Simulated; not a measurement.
# Tb2Al4Ge4, PBE: a self-consistent calculation at fixed positions

Program: an electronic-structure code (development build), plane waves with its own PAW datasets. The cell is a slab in vacuum. It was generated, and needn't be a real material.

## Input

Lengths are in Å, energies in eV and positions fractional. Keys for the starting density, mixing and convergence are left out.

```yaml
crystal:
  lattice:
    - [4.379435, 0.0, 0.0]
    - [-2.172911, -3.79802, 0.0]
    - [0.0, 0.0, 24.800921]
  atoms:
    - { symbol: Tb, position: [0.939705, 0.041314, 0.136048] }
    - { symbol: Tb, position: [0.948675, 0.954946, 0.417645] }
    - { symbol: Al, position: [0.298309, 0.659151, 0.026302] }
    - { symbol: Al, position: [0.391654, 0.687343, 0.314572] }
    - { symbol: Al, position: [0.665416, 0.385715, 0.230634] }
    - { symbol: Al, position: [0.68971, 0.349602, 0.500758] }
    - { symbol: Ge, position: [0.361057, 0.702973, 0.215431] }
    - { symbol: Ge, position: [0.279009, 0.740234, 0.47638] }
    - { symbol: Ge, position: [0.69466, 0.353736, 0.080195] }
    - { symbol: Ge, position: [0.673609, 0.444918, 0.345845] }
kpoints:
  mp_grid: { grid: [5, 5, 1], shift: [0.5, 0.5, 0.0] }
magnetization:
  spin_polarized: false
scf:
  occupations: { method: fermi_dirac }
  lower_state_search: "off"
hamiltonian:
  pseudopotentials: { kind: paw }
  xc: pbe
basis:
  ecutwfc: 420
```

## Result

- Free energy: -39206.0386 eV per cell, -3920.6039 eV per atom (its zero depends on the PAW datasets)
- Energy extrapolated to zero smearing: -39205.1850 eV per cell
- Valence electrons: 106
- k-points at the start of the run: 13
- Spin: not polarised

Electrons near each atom are the smooth valence density's integral over a sphere (radii in Å: Tb 1.40, Al 1.40, Ge 1.40). The spheres may overlap, only waves up to 11 Å⁻¹ are summed, and the values aren't ionic charges.

| Atom | Electrons |
|---|---|
| Tb 1 | 16.94 |
| Tb 2 | 17.02 |
| Al 3 | 1.68 |
| Al 4 | 2.22 |
| Al 5 | 2.02 |
| Al 6 | 2.00 |
| Ge 7 | 13.19 |
| Ge 8 | 13.20 |
| Ge 9 | 13.00 |
| Ge 10 | 13.21 |

Long-wave Fourier components of the smooth valence density, as its integral over the cell times exp(-iG·r), in electrons:

| h k l | d, Å | Re | Im |
|---|---|---|---|
| 0 0 1 | 24.801 | -11.3 | -63.4 |
| 0 0 2 | 12.400 | 10.7 | -2.51 |
| 0 0 3 | 8.267 | -20.2 | -36.6 |
| 0 0 4 | 6.200 | -14.7 | 13.5 |
| 0 0 5 | 4.960 | -4.10 | -4.79 |
| 0 0 6 | 4.133 | -3.63 | 3.93 |
| 1 0 0 | 3.801 | 5.74 | 10.4 |
| 0 1 0 | 3.798 | 3.11 | 9.73 |
| 1 -1 0 | 3.787 | 1.79 | 0.28 |
| 1 0 1 | 3.757 | 6.68 | 9.06 |
| 1 0 -1 | 3.757 | -11.8 | 11.9 |
| 0 1 1 | 3.754 | 1.59 | -18.7 |
| 0 1 -1 | 3.754 | -6.81 | -18.4 |
| 1 -1 1 | 3.743 | 0.85 | -1.91 |

This state isn't known to be the ground state.
